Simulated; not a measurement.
# Ca4Au4Bi4, a composed functional: a self-consistent calculation at fixed positions

Program: an electronic-structure code (development build), plane waves with its own PAW datasets. The cell is disordered. It was generated, and needn't be a real material.

## Input

Lengths are in Å, energies in eV and positions fractional. Keys for the starting density, mixing and convergence are left out.

```yaml
crystal:
  lattice:
    - [7.353364, -1.074165, -0.396417]
    - [-0.453313, 6.751133, -0.523547]
    - [-0.397535, -0.56053, 6.622835]
  atoms:
    - { symbol: Ca, position: [0.345116, 0.824435, 0.738933] }
    - { symbol: Ca, position: [0.705976, 0.621357, 0.204611] }
    - { symbol: Ca, position: [0.807669, 0.276198, 0.865592] }
    - { symbol: Ca, position: [0.174835, 0.671907, 0.180327] }
    - { symbol: Au, position: [0.743802, 0.816027, 0.837436] }
    - { symbol: Au, position: [0.489547, 0.181367, 0.113486] }
    - { symbol: Au, position: [0.584577, 0.455999, 0.572436] }
    - { symbol: Au, position: [0.249973, 0.20766, 0.413649] }
    - { symbol: Bi, position: [0.982619, 0.920261, 0.549829] }
    - { symbol: Bi, position: [0.102016, 0.050383, 0.998276] }
    - { symbol: Bi, position: [0.920293, 0.360552, 0.443164] }
    - { symbol: Bi, position: [0.613538, 0.006282, 0.448916] }
kpoints:
  mp_grid: { grid: [3, 3, 3], shift: [0.0, 0.5, 0.5] }
magnetization:
  spin_polarized: false
scf:
  occupations: { method: fermi_dirac }
  lower_state_search: "off"
hamiltonian:
  pseudopotentials: { kind: paw }
  xc: { exchange: r2scan, correlation: pbe }
basis:
  ecutwfc: 500
```

## Result

- Free energy: -109571.9753 eV per cell, -9130.9979 eV per atom (its zero depends on the PAW datasets)
- Energy extrapolated to zero smearing: -109571.9008 eV per cell
- Valence electrons: 176
- k-points at the start of the run: 14
- Spin: not polarised

Electrons near each atom are the smooth valence density's integral over a sphere (radii in Å: Ca 1.40, Au 1.40, Bi 1.40). The spheres may overlap, only waves up to 11 Å⁻¹ are summed, and the values aren't ionic charges.

| Atom | Electrons |
|---|---|
| Ca 1 | 8.44 |
| Ca 2 | 8.52 |
| Ca 3 | 8.52 |
| Ca 4 | 8.38 |
| Au 5 | 17.95 |
| Au 6 | 17.91 |
| Au 7 | 17.90 |
| Au 8 | 17.91 |
| Bi 9 | 13.05 |
| Bi 10 | 13.02 |
| Bi 11 | 12.94 |
| Bi 12 | 13.00 |

Long-wave Fourier components of the smooth valence density, as the integral over the cell of the density times exp(-iG·r), in electrons:

| h k l | d, Å | Re | Im |
|---|---|---|---|
| 1 0 0 | 7.215 | -8.01 | 17.9 |
| 0 1 0 | 6.531 | 22.6 | -16.8 |
| 0 0 1 | 6.515 | -20.7 | -3.29 |
| 1 -1 0 | 5.496 | 21.1 | -22.1 |
| 1 0 -1 | 5.201 | 20.2 | -5.55 |
| 0 1 -1 | 5.099 | 34.6 | 6.70 |
| 1 0 1 | 4.537 | -19.2 | 1.13 |
| 1 1 0 | 4.377 | -5.71 | -5.28 |
| 1 -1 1 | 4.306 | -18.4 | 5.77 |
| 0 1 1 | 4.243 | -9.88 | 16.4 |
| 1 -1 -1 | 4.103 | 6.32 | -12.9 |
| 1 1 -1 | 4.035 | -9.71 | -12.8 |
| 2 0 0 | 3.607 | -4.87 | -18.1 |
| 2 -1 0 | 3.510 | -2.81 | 15.0 |

This state isn't known to be the ground state.
